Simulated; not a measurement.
# Rh4Si4, a composed functional: a self-consistent calculation at fixed positions

Program: an electronic-structure code (development build), plane waves with its own PAW datasets. The cell is a slab in vacuum. It was generated, and needn't be a real material.

## Input

Lengths are in Å, energies in eV and positions fractional. Keys for the starting density, mixing and convergence are left out.

```yaml
crystal:
  lattice:
    - [5.499617, 0.0, 0.0]
    - [0.158393, 3.203524, 0.0]
    - [0.0, 0.0, 14.93703]
  atoms:
    - { symbol: Rh, position: [0.057709, 0.278276, 0.137246] }
    - { symbol: Rh, position: [0.012569, 0.815569, 0.411293] }
    - { symbol: Rh, position: [0.559959, 0.839549, 0.370097] }
    - { symbol: Rh, position: [0.52977, 0.312288, 0.193095] }
    - { symbol: Si, position: [0.208511, 0.330199, 0.308917] }
    - { symbol: Si, position: [0.817567, 0.77799, 0.249014] }
    - { symbol: Si, position: [0.309899, 0.797451, 0.088172] }
    - { symbol: Si, position: [0.69037, 0.253646, 0.029132] }
kpoints:
  mp_grid: { grid: [4, 6, 1], shift: [0.5, 0.0, 0.0] }
magnetization:
  spin_polarized: false
scf:
  occupations: { method: fermi_dirac, width: 0.0119 }
  lower_state_search: "off"
hamiltonian:
  pseudopotentials: { kind: paw }
  xc: { exchange: { slater: 0.82, rpbe: 0.18 }, correlation: pbe }
basis:
  ecutwfc: 420
```

## Result

- Free energy: -27452.5334 eV per cell, -3431.5667 eV per atom (its zero depends on the PAW datasets)
- Energy extrapolated to zero smearing: -27452.5318 eV per cell
- Valence electrons: 84
- k-points at the start of the run: 12
- Spin: not polarised

Electrons near each atom are the smooth valence density's integral over a sphere (radii in Å: Rh 1.40, Si 1.40). The spheres may overlap, only waves up to 11 Å⁻¹ are summed, and the values aren't ionic charges.

| Atom | Electrons |
|---|---|
| Rh 1 | 16.56 |
| Rh 2 | 16.12 |
| Rh 3 | 16.14 |
| Rh 4 | 16.50 |
| Si 5 | 3.44 |
| Si 6 | 3.65 |
| Si 7 | 3.74 |
| Si 8 | 2.89 |

Long-wave Fourier components of the smooth valence density, as its integral over the cell times exp(-iG·r), in electrons:

| h k l | d, Å | Re | Im |
|---|---|---|---|
| 0 0 1 | 14.937 | -3.27 | -59.2 |
| 0 0 2 | 7.468 | -9.53 | 2.09 |
| 1 0 0 | 5.493 | 0.05 | 1.58 |
| 1 0 1 | 5.155 | 0.03 | 0.32 |
| 1 0 -1 | 5.155 | -2.17 | -8.07 |
| 0 0 3 | 4.979 | -8.01 | -24.1 |
| 1 0 2 | 4.425 | 5.68 | -4.28 |
| 1 0 -2 | 4.425 | 19.3 | 1.40 |
| 0 0 4 | 3.734 | -28.4 | 20.2 |
| 1 0 3 | 3.689 | -9.72 | -10.0 |
| 1 0 -3 | 3.689 | -3.67 | 20.3 |
| 0 1 0 | 3.204 | 4.13 | -1.63 |
| 0 1 1 | 3.132 | -15.0 | -26.4 |
| 0 1 -1 | 3.132 | -4.89 | -24.2 |

This state isn't known to be the ground state.
